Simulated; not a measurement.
# Sc10Pb6, PBE: a self-consistent calculation at fixed positions

Program: an electronic-structure code (development build), plane waves with its own PAW datasets. The cell is strained, with displaced atoms. It was generated, and needn't be a real material.

## Input

Lengths are in Å, energies in eV and positions fractional. Keys for the starting density, mixing and convergence are left out.

```yaml
crystal:
  lattice:
    - [8.686848, 0.061981, -0.069806]
    - [-4.289746, 7.432621, -0.087615]
    - [-0.050769, -0.102891, 6.257507]
  atoms:
    - { symbol: Sc, position: [0.349068, 0.656242, 0.004348] }
    - { symbol: Sc, position: [0.662208, 0.31209, 0.516555] }
    - { symbol: Sc, position: [0.664366, 0.366053, 0.005525] }
    - { symbol: Sc, position: [0.32876, 0.628679, 0.510618] }
    - { symbol: Pb, position: [0.655272, 0.032871, 0.285678] }
    - { symbol: Pb, position: [0.617649, 0.585476, 0.750376] }
    - { symbol: Pb, position: [0.968564, 0.621164, 0.250631] }
    - { symbol: Pb, position: [0.381774, 0.027207, 0.756234] }
    - { symbol: Pb, position: [0.38898, 0.409881, 0.262528] }
    - { symbol: Pb, position: [0.957043, 0.366227, 0.775486] }
    - { symbol: Sc, position: [0.227053, 0.01109, 0.238071] }
    - { symbol: Sc, position: [0.278195, 0.241591, 0.782546] }
    - { symbol: Sc, position: [0.01577, 0.24912, 0.258504] }
    - { symbol: Sc, position: [0.801828, 0.014226, 0.756792] }
    - { symbol: Sc, position: [0.723191, 0.753755, 0.211115] }
    - { symbol: Sc, position: [0.994825, 0.779323, 0.739018] }
kpoints:
  mp_grid: { grid: [3, 3, 3], shift: [0.5, 0.0, 0.5] }
magnetization:
  spin_polarized: false
scf:
  occupations: { method: fermi_dirac }
  lower_state_search: "off"
hamiltonian:
  pseudopotentials: { kind: paw }
  xc: pbe
basis:
  ecutwfc: 420
```

## Result

- Free energy: -92799.5963 eV per cell, -5799.9748 eV per atom (its zero depends on the PAW datasets)
- Energy extrapolated to zero smearing: -92799.3734 eV per cell
- Valence electrons: 194
- k-points at the start of the run: 14
- Spin: not polarised

Electrons near each atom are the smooth valence density's integral over a sphere (radii in Å: Sc 1.40, Pb 1.40). The spheres may overlap, only waves up to 11 Å⁻¹ are summed, and the values aren't ionic charges.

| Atom | Electrons |
|---|---|
| Sc 1 | 9.44 |
| Sc 2 | 9.62 |
| Sc 3 | 9.66 |
| Sc 4 | 9.48 |
| Pb 5 | 12.28 |
| Pb 6 | 12.37 |
| Pb 7 | 12.22 |
| Pb 8 | 12.34 |
| Pb 9 | 12.40 |
| Pb 10 | 12.28 |
| Sc 11 | 9.33 |
| Sc 12 | 9.64 |
| Sc 13 | 9.45 |
| Sc 14 | 9.43 |
| Sc 15 | 9.51 |
| Sc 16 | 9.39 |

Long-wave Fourier components of the smooth valence density, as its integral over the cell times exp(-iG·r), in electrons:

| h k l | d, Å | Re | Im |
|---|---|---|---|
| 1 0 0 | 7.552 | -10.5 | 7.25 |
| 1 -1 0 | 7.461 | 1.93 | -4.58 |
| 0 1 0 | 7.460 | -14.4 | -8.59 |
| 0 0 1 | 6.254 | 3.00 | 1.30 |
| 1 0 -1 | 4.890 | 1.16 | 0.57 |
| 0 1 -1 | 4.872 | -6.79 | -0.07 |
| 1 -1 1 | 4.800 | 13.8 | -3.96 |
| 1 -1 -1 | 4.787 | -3.55 | -1.46 |
| 1 0 1 | 4.747 | 0.69 | -1.58 |
| 0 1 1 | 4.718 | 1.46 | 4.32 |
| 2 -1 0 | 4.343 | -14.2 | -6.13 |
| 1 1 0 | 4.342 | 0.80 | 0.94 |
| 1 -2 0 | 4.290 | -9.34 | -8.67 |
| 2 0 0 | 3.776 | -9.42 | 10.4 |

This state isn't known to be the ground state.
